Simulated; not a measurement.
# H6Gd2Be2, PBE: a self-consistent calculation at fixed positions

Program: an electronic-structure code (development build), plane waves with its own PAW datasets. The cell is a known structure type with other elements put in, then strained and with its atoms displaced. It was generated, and needn't be a real material.

## Input

Lengths are in Å, energies in eV and positions fractional. Keys for the starting density, mixing and convergence are left out.

```yaml
crystal:
  lattice:
    - [4.571071, 0.00594, -0.007855]
    - [0.006918, 5.303397, 0.011996]
    - [-2.18216, 0.01226, 6.698361]
  atoms:
    - { symbol: H, position: [0.872012, 0.25831, 0.62895] }
    - { symbol: H, position: [0.114473, 0.74553, 0.355338] }
    - { symbol: Gd, position: [0.177755, 0.751546, 0.774371] }
    - { symbol: Gd, position: [0.846209, 0.254002, 0.252473] }
    - { symbol: H, position: [0.678766, 0.433002, 0.808233] }
    - { symbol: H, position: [0.32418, 0.955508, 0.180273] }
    - { symbol: H, position: [0.295851, 0.536093, 0.16623] }
    - { symbol: H, position: [0.70414, 0.044846, 0.85135] }
    - { symbol: Be, position: [0.783806, 0.233199, 0.771166] }
    - { symbol: Be, position: [0.236382, 0.744, 0.237368] }
kpoints:
  mp_grid: { grid: [4, 4, 3], shift: [0.5, 0.5, 0.5] }
magnetization:
  spin_polarized: false
scf:
  occupations: { method: fermi_dirac }
  lower_state_search: "off"
hamiltonian:
  pseudopotentials: { kind: paw }
  xc: pbe
basis:
  ecutwfc: 420
```

## Result

- Free energy: -18929.4873 eV per cell, -1892.9487 eV per atom (its zero depends on the PAW datasets)
- Energy extrapolated to zero smearing: -18928.5624 eV per cell
- Valence electrons: 46
- k-points at the start of the run: 24
- Spin: not polarised

Electrons near each atom are the smooth valence density's integral over a sphere (radii in Å: H 0.66, Gd 1.40, Be 1.31). The spheres may overlap, only waves up to 11 Å⁻¹ are summed, and the values aren't ionic charges.

| Atom | Electrons |
|---|---|
| H 1 | 0.76 |
| H 2 | 0.79 |
| Gd 3 | 15.72 |
| Gd 4 | 15.72 |
| H 5 | 0.74 |
| H 6 | 0.71 |
| H 7 | 0.72 |
| H 8 | 0.73 |
| Be 9 | 2.90 |
| Be 10 | 2.88 |

Long-wave Fourier components of the smooth valence density, as its integral over the cell times exp(-iG·r), in electrons:

| h k l | d, Å | Re | Im |
|---|---|---|---|
| 0 0 1 | 6.694 | 3.05 | -0.28 |
| 0 1 0 | 5.303 | -0.17 | -0.17 |
| 1 0 0 | 4.344 | 13.8 | -0.97 |
| 1 0 -1 | 4.308 | -17.2 | -0.26 |
| 0 1 1 | 4.166 | -21.3 | 2.65 |
| 0 1 -1 | 4.148 | 21.7 | 1.65 |
| 1 1 0 | 3.367 | 23.3 | -1.59 |
| 1 -1 0 | 3.354 | -23.5 | 1.36 |
| 0 0 2 | 3.347 | -26.0 | 3.89 |
| 1 1 -1 | 3.345 | 12.0 | -0.17 |
| 1 -1 -1 | 3.342 | -11.9 | -0.25 |
| 1 0 1 | 3.215 | 14.0 | -3.21 |
| 1 0 -2 | 3.171 | -11.8 | -1.17 |
| 0 1 2 | 2.836 | -2.91 | 0.72 |

This state isn't known to be the ground state.
